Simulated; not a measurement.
# Te4Se2La2, r2SCAN: a self-consistent calculation at fixed positions

Program: an electronic-structure code (development build), plane waves with its own PAW datasets. The cell is a crystal's, with a point defect. It was generated, and needn't be a real material.

## Input

Lengths are in Å, energies in eV and positions fractional. Keys for the starting density, mixing and convergence are left out.

```yaml
crystal:
  lattice:
    - [4.196844, 0.009113, 0.01897]
    - [2.071476, -12.378751, -0.032611]
    - [-0.019023, -0.014277, -4.197219]
  atoms:
    - { symbol: Te, position: [0.954193, 0.142136, 0.706467] }
    - { symbol: Te, position: [0.083201, 0.85154, 0.239443] }
    - { symbol: Se, position: [0.542606, 0.846846, 0.758246] }
    - { symbol: Te, position: [0.387099, 0.138543, 0.257062] }
    - { symbol: Te, position: [0.297295, 0.408819, 0.765489] }
    - { symbol: Se, position: [0.739504, 0.597655, 0.294133] }
    - { symbol: La, position: [0.229069, 0.649516, 0.7533] }
    - { symbol: La, position: [0.82473, 0.346216, 0.261723] }
kpoints:
  mp_grid: { grid: [4, 2, 4], shift: [0.0, 0.5, 0.5] }
magnetization:
  spin_polarized: false
scf:
  occupations: { method: fermi_dirac }
  lower_state_search: "off"
hamiltonian:
  pseudopotentials: { kind: paw }
  xc: r2scan
basis:
  ecutwfc: 500
```

## Result

- Free energy: -51473.8139 eV per cell, -6434.2267 eV per atom (its zero depends on the PAW datasets)
- Energy extrapolated to zero smearing: -51473.7802 eV per cell
- Valence electrons: 118
- k-points at the start of the run: 16
- Spin: not polarised

Electrons near each atom are the smooth valence density's integral over a sphere (radii in Å: Te 1.40, Se 1.40, La 1.40). The spheres may overlap, only waves up to 11 Å⁻¹ are summed, and the values aren't ionic charges.

| Atom | Electrons |
|---|---|
| Te 1 | 14.21 |
| Te 2 | 14.04 |
| Se 3 | 14.94 |
| Te 4 | 14.20 |
| Te 5 | 14.43 |
| Se 6 | 15.21 |
| La 7 | 8.25 |
| La 8 | 8.30 |

Long-wave Fourier components of the smooth valence density, as the integral over the cell of the density times exp(-iG·r), in electrons:

| h k l | d, Å | Re | Im |
|---|---|---|---|
| 0 1 0 | 12.383 | 0.08 | 1.87 |
| 0 2 0 | 6.191 | -9.11 | -1.42 |
| 0 0 1 | 4.197 | -5.02 | 0.01 |
| 1 0 0 | 4.141 | -0.62 | -5.81 |
| 1 1 0 | 4.135 | -3.64 | -9.16 |
| 0 3 0 | 4.128 | -26.9 | -2.71 |
| 0 1 1 | 3.983 | 3.14 | 1.88 |
| 0 1 -1 | 3.967 | -1.83 | 1.65 |
| 1 -1 0 | 3.748 | 7.58 | -0.72 |
| 1 2 0 | 3.735 | 7.64 | -3.89 |
| 0 2 1 | 3.485 | -12.9 | 7.42 |
| 0 2 -1 | 3.463 | 12.3 | 8.71 |
| 1 -2 0 | 3.209 | -11.7 | 5.34 |
| 1 3 0 | 3.195 | -16.9 | 7.69 |

This state isn't known to be the ground state.
